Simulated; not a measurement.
# Ni2FeGeS4, PBE: a self-consistent calculation at fixed positions

Program: an electronic-structure code (development build), plane waves with its own PAW datasets. The cell is a known structure type with other elements put in, then strained and with its atoms displaced. It was generated, and needn't be a real material.

## Input

Lengths are in Å, energies in eV and positions fractional. Keys for the starting density, mixing and convergence are left out.

```yaml
crystal:
  lattice:
    - [0.039682, 5.37248, -0.025768]
    - [5.384304, 0.039682, -0.020516]
    - [2.73224, 2.73151, -5.292664]
  atoms:
    - { symbol: Ni, position: [0.74177, 0.255527, 0.503748] }
    - { symbol: Ni, position: [0.249386, 0.767043, 0.500497] }
    - { symbol: Fe, position: [0.972709, 0.999262, 0.010426] }
    - { symbol: Ge, position: [0.500967, 0.486726, 0.004617] }
    - { symbol: S, position: [0.13595, 0.143943, 0.235182] }
    - { symbol: S, position: [0.865646, 0.363876, 0.758594] }
    - { symbol: S, position: [0.604049, 0.63028, 0.243677] }
    - { symbol: S, position: [0.373142, 0.8606, 0.762138] }
kpoints:
  mp_grid: { grid: [4, 4, 4], shift: [0.5, 0.0, 0.5] }
magnetization:
  spin_polarized: false
scf:
  occupations: { method: fermi_dirac }
  lower_state_search: "off"
hamiltonian:
  pseudopotentials: { kind: paw }
  xc: pbe
basis:
  ecutwfc: 420
```

## Result

- Free energy: -24064.0961 eV per cell, -3008.0120 eV per atom (its zero depends on the PAW datasets)
- Energy extrapolated to zero smearing: -24063.9198 eV per cell
- Valence electrons: 90
- k-points at the start of the run: 32
- Spin: not polarised

Electrons near each atom are the smooth valence density's integral over a sphere (radii in Å: Ni 1.38, Fe 1.40, Ge 1.40, S 1.32). The spheres may overlap, only waves up to 11 Å⁻¹ are summed, and the values aren't ionic charges.

| Atom | Electrons |
|---|---|
| Ni 1 | 17.54 |
| Ni 2 | 17.58 |
| Fe 3 | 15.68 |
| Ge 4 | 13.37 |
| S 5 | 5.46 |
| S 6 | 5.46 |
| S 7 | 5.45 |
| S 8 | 5.39 |

Long-wave Fourier components of the smooth valence density, as its integral over the cell times exp(-iG·r), in electrons:

| h k l | d, Å | Re | Im |
|---|---|---|---|
| 0 0 1 | 5.269 | -5.18 | -0.82 |
| 0 1 1 | 4.809 | 1.19 | -1.29 |
| 1 0 1 | 4.804 | 1.79 | 2.07 |
| 0 1 0 | 4.780 | 2.98 | -1.17 |
| 1 0 0 | 4.768 | 0.41 | 1.90 |
| 1 1 1 | 3.831 | -6.39 | 3.85 |
| 1 -1 0 | 3.775 | -6.52 | -0.68 |
| 1 1 2 | 3.117 | 48.6 | 9.79 |
| 1 1 0 | 3.081 | 48.9 | -9.15 |
| 1 -1 1 | 3.071 | 48.8 | -8.25 |
| 1 -1 -1 | 3.067 | 47.9 | 15.9 |
| 1 0 2 | 2.953 | 2.03 | 1.13 |
| 0 1 2 | 2.952 | 2.09 | -1.69 |
| 0 1 -1 | 2.932 | 0.88 | -0.42 |

This state isn't known to be the ground state.
